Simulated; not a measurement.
# O2W, a composed functional: a self-consistent calculation at fixed positions

Program: an electronic-structure code (development build), plane waves with its own PAW datasets. The cell is a known structure type with other elements put in, at an estimated volume. It was generated, and needn't be a real material.

## Input

Lengths are in Å, energies in eV and positions fractional. Keys for the starting density, mixing and convergence are left out.

```yaml
crystal:
  lattice:
    - [0.0, 2.80059324, 0.0]
    - [2.80059324, 0.0, 0.0]
    - [1.40029662, 1.40029662, -3.45519043]
  atoms:
    - { symbol: O, position: [0.3333, 0.3333, 0.3334] }
    - { symbol: O, position: [0.6667, 0.6667, 0.6666] }
    - { symbol: W, position: [0.0, 0.0, 0.0] }
kpoints:
  mp_grid: { grid: [7, 7, 5], shift: [0.0, 0.0, 0.0] }
magnetization:
  spin_polarized: false
scf:
  occupations: { method: tetrahedron }
  lower_state_search: "off"
hamiltonian:
  pseudopotentials: { kind: paw }
  xc: { exchange: { rpw86: 0.7, pbe: 0.3 }, correlation: pbe }
basis:
  ecutwfc: 420
```

## Result

- Free energy: -11576.6283 eV per cell, -3858.8761 eV per atom (its zero depends on the PAW datasets)
- Valence electrons: 26
- k-points at the start of the run: 72
- Spin: not polarised

Electrons near each atom are the smooth valence density's integral over a sphere (radii in Å: O 0.95, W 1.40). The spheres may overlap, only waves up to 11 Å⁻¹ are summed, and the values aren't ionic charges.

| Atom | Electrons |
|---|---|
| O 1 | 5.69 |
| O 2 | 5.69 |
| W 3 | 12.42 |

Long-wave Fourier components of the smooth valence density, as its integral over the cell times exp(-iG·r), in electrons:

| h k l | d, Å | Re | Im |
|---|---|---|---|
| 0 0 1 | 3.455 | 3.59 | 0.00 |
| 0 1 0 | 2.595 | 2.05 | 0.00 |
| 0 1 1 | 2.595 | 2.05 | 0.00 |
| 1 0 0 | 2.595 | 2.05 | 0.00 |
| 1 0 1 | 2.595 | 2.05 | 0.00 |
| 1 1 1 | 1.980 | 9.66 | 0.00 |
| 1 -1 0 | 1.980 | 9.66 | 0.00 |
| 0 1 -1 | 1.779 | 8.13 | 0.00 |
| 1 0 -1 | 1.779 | 8.13 | 0.00 |
| 0 1 2 | 1.779 | 8.14 | 0.00 |
| 1 0 2 | 1.779 | 8.14 | 0.00 |
| 0 0 2 | 1.728 | 0.59 | 0.00 |
| 1 1 0 | 1.718 | 0.25 | 0.00 |
| 1 -1 1 | 1.718 | 0.25 | 0.00 |

This state isn't known to be the ground state.
